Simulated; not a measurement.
# CdZn2, BLYP: a self-consistent calculation at fixed positions

Program: an electronic-structure code (development build), plane waves with its own PAW datasets. The cell is a known structure type with other elements put in, at an estimated volume. It was generated, and needn't be a real material.

## Input

Lengths are in Å, energies in eV and positions fractional. Keys for the starting density, mixing and convergence are left out.

```yaml
crystal:
  lattice:
    - [0.0, 3.218037, 3.218037]
    - [3.218037, 0.0, 3.218037]
    - [3.218037, 3.218037, 0.0]
  atoms:
    - { symbol: Cd, position: [0.0, 0.0, 0.0] }
    - { symbol: Zn, position: [0.25, 0.25, 0.25] }
    - { symbol: Zn, position: [0.75, 0.75, 0.75] }
kpoints:
  mp_grid: { grid: [5, 5, 5], shift: [0.0, 0.0, 0.0] }
magnetization:
  spin_polarized: false
scf:
  occupations: { method: cold, width: 0.1486 }
  lower_state_search: "off"
hamiltonian:
  pseudopotentials: { kind: paw }
  xc: blyp
basis:
  ecutwfc: 420
```

## Result

- Free energy: -14926.7137 eV per cell, -4975.5712 eV per atom (its zero depends on the PAW datasets)
- Energy extrapolated to zero smearing: -14926.7117 eV per cell
- Valence electrons: 44
- k-points at the start of the run: 10
- Spin: not polarised

Electrons near each atom are the smooth valence density's integral over a sphere (radii in Å: Cd 1.40, Zn 1.40). The spheres may overlap, only waves up to 11 Å⁻¹ are summed, and the values aren't ionic charges.

| Atom | Electrons |
|---|---|
| Cd 1 | 18.85 |
| Zn 2 | 11.06 |
| Zn 3 | 11.06 |

Long-wave Fourier components of the smooth valence density, as its integral over the cell times exp(-iG·r), in electrons:

| h k l | d, Å | Re | Im |
|---|---|---|---|
| 0 0 1 | 3.716 | 15.2 | 0.00 |
| 0 1 0 | 3.716 | 15.2 | 0.00 |
| 1 0 0 | 3.716 | 15.2 | 0.00 |
| 1 1 1 | 3.716 | 15.2 | 0.00 |
| 0 1 1 | 3.218 | -3.41 | 0.00 |
| 1 0 1 | 3.218 | -3.41 | 0.00 |
| 1 1 0 | 3.218 | -3.41 | 0.00 |
| 0 1 -1 | 2.276 | 24.8 | 0.00 |
| 1 0 -1 | 2.276 | 24.8 | 0.00 |
| 1 1 2 | 2.276 | 24.8 | 0.00 |
| 1 2 1 | 2.276 | 24.8 | 0.00 |
| 1 -1 0 | 2.276 | 24.8 | 0.00 |
| 2 1 1 | 2.276 | 24.8 | 0.00 |
| 0 1 2 | 1.940 | 8.84 | 0.00 |

This state isn't known to be the ground state.
